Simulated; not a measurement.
# KMg7Li8N8, a composed functional: a self-consistent calculation at fixed positions

Program: an electronic-structure code (development build), plane waves with its own PAW datasets. The cell is a crystal's, with a point defect. It was generated, and needn't be a real material.

## Input

Lengths are in Å, energies in eV and positions fractional. Keys for the starting density, mixing and convergence are left out.

```yaml
crystal:
  lattice:
    - [7.457168, 0.054754, 0.198935]
    - [0.053646, 7.04045, 0.110288]
    - [0.139344, 0.078846, 5.109563]
  atoms:
    - { symbol: K, position: [0.1444, 0.114192, 0.026696] }
    - { symbol: Mg, position: [0.147456, 0.627729, 0.006719] }
    - { symbol: Mg, position: [0.350669, 0.36976, 0.545784] }
    - { symbol: Mg, position: [0.353808, 0.890222, 0.492372] }
    - { symbol: Mg, position: [0.64406, 0.132638, 0.464034] }
    - { symbol: Mg, position: [0.650381, 0.638361, 0.489879] }
    - { symbol: Mg, position: [0.836535, 0.372062, 0.938675] }
    - { symbol: Mg, position: [0.862872, 0.864881, 0.968307] }
    - { symbol: Li, position: [0.074453, 0.117073, 0.530931] }
    - { symbol: Li, position: [0.081342, 0.635865, 0.524312] }
    - { symbol: Li, position: [0.401934, 0.366215, 0.053439] }
    - { symbol: Li, position: [0.379768, 0.85705, 0.037616] }
    - { symbol: Li, position: [0.584525, 0.118384, 0.965868] }
    - { symbol: Li, position: [0.611756, 0.644272, 0.967844] }
    - { symbol: Li, position: [0.904389, 0.357169, 0.473348] }
    - { symbol: Li, position: [0.917419, 0.881834, 0.469981] }
    - { symbol: "N", position: [0.383835, 0.124184, 0.279242] }
    - { symbol: "N", position: [0.377909, 0.633777, 0.247706] }
    - { symbol: "N", position: [0.110555, 0.372463, 0.787036] }
    - { symbol: "N", position: [0.148744, 0.883486, 0.754534] }
    - { symbol: "N", position: [0.872006, 0.124635, 0.204639] }
    - { symbol: "N", position: [0.877483, 0.625782, 0.215033] }
    - { symbol: "N", position: [0.623328, 0.370164, 0.718479] }
    - { symbol: "N", position: [0.63934, 0.872535, 0.732167] }
kpoints:
  mp_grid: { grid: [3, 3, 4], shift: [0.0, 0.5, 0.5] }
magnetization:
  spin_polarized: false
scf:
  occupations: { method: fermi_dirac }
  lower_state_search: "off"
hamiltonian:
  pseudopotentials: { kind: paw }
  xc: { exchange: { slater: 0.29, b88: 0.71 }, correlation: pbe }
basis:
  ecutwfc: 420
```

## Result

- Free energy: -19602.9795 eV per cell, -816.7908 eV per atom (its zero depends on the PAW datasets)
- Energy extrapolated to zero smearing: -19602.8616 eV per cell
- Valence electrons: 143
- k-points at the start of the run: 18
- Spin: not polarised

Electrons near each atom are the smooth valence density's integral over a sphere (radii in Å: K 1.40, Mg 1.40, Li 1.40, N 1.02). The spheres may overlap, only waves up to 11 Å⁻¹ are summed, and the values aren't ionic charges.

| Atom | Electrons |
|---|---|
| K 1 | 8.61 |
| Mg 2 | 9.41 |
| Mg 3 | 9.29 |
| Mg 4 | 9.71 |
| Mg 5 | 9.48 |
| Mg 6 | 9.39 |
| Mg 7 | 9.50 |
| Mg 8 | 9.47 |
| Li 9 | 3.18 |
| Li 10 | 3.11 |
| Li 11 | 3.24 |
| Li 12 | 3.50 |
| Li 13 | 3.25 |
| Li 14 | 3.35 |
| Li 15 | 3.13 |
| Li 16 | 3.16 |
| N 17 | 4.82 |
| N 18 | 4.74 |
| N 19 | 4.77 |
| N 20 | 4.82 |
| N 21 | 4.77 |
| N 22 | 4.76 |
| N 23 | 4.80 |
| N 24 | 4.77 |

Long-wave Fourier components of the smooth valence density, as its integral over the cell times exp(-iG·r), in electrons:

| h k l | d, Å | Re | Im |
|---|---|---|---|
| 1 0 0 | 7.448 | -0.37 | 1.58 |
| 0 1 0 | 7.037 | 1.62 | 1.29 |
| 1 1 0 | 5.151 | 0.58 | 0.60 |
| 0 0 1 | 5.102 | -0.55 | 2.59 |
| 1 -1 0 | 5.081 | -2.06 | -3.25 |
| 1 0 1 | 4.319 | 24.5 | 3.40 |
| 0 1 1 | 4.192 | -1.00 | -1.09 |
| 1 0 -1 | 4.108 | 28.3 | -1.94 |
| 0 1 -1 | 4.072 | -4.47 | 6.65 |
| 1 1 1 | 3.737 | 2.66 | 2.07 |
| 2 0 0 | 3.724 | -11.3 | 1.88 |
| 1 -1 1 | 3.627 | -1.26 | 3.14 |
| 1 -1 -1 | 3.574 | -1.73 | -0.43 |
| 1 1 -1 | 3.522 | 1.70 | 2.71 |

This state isn't known to be the ground state.
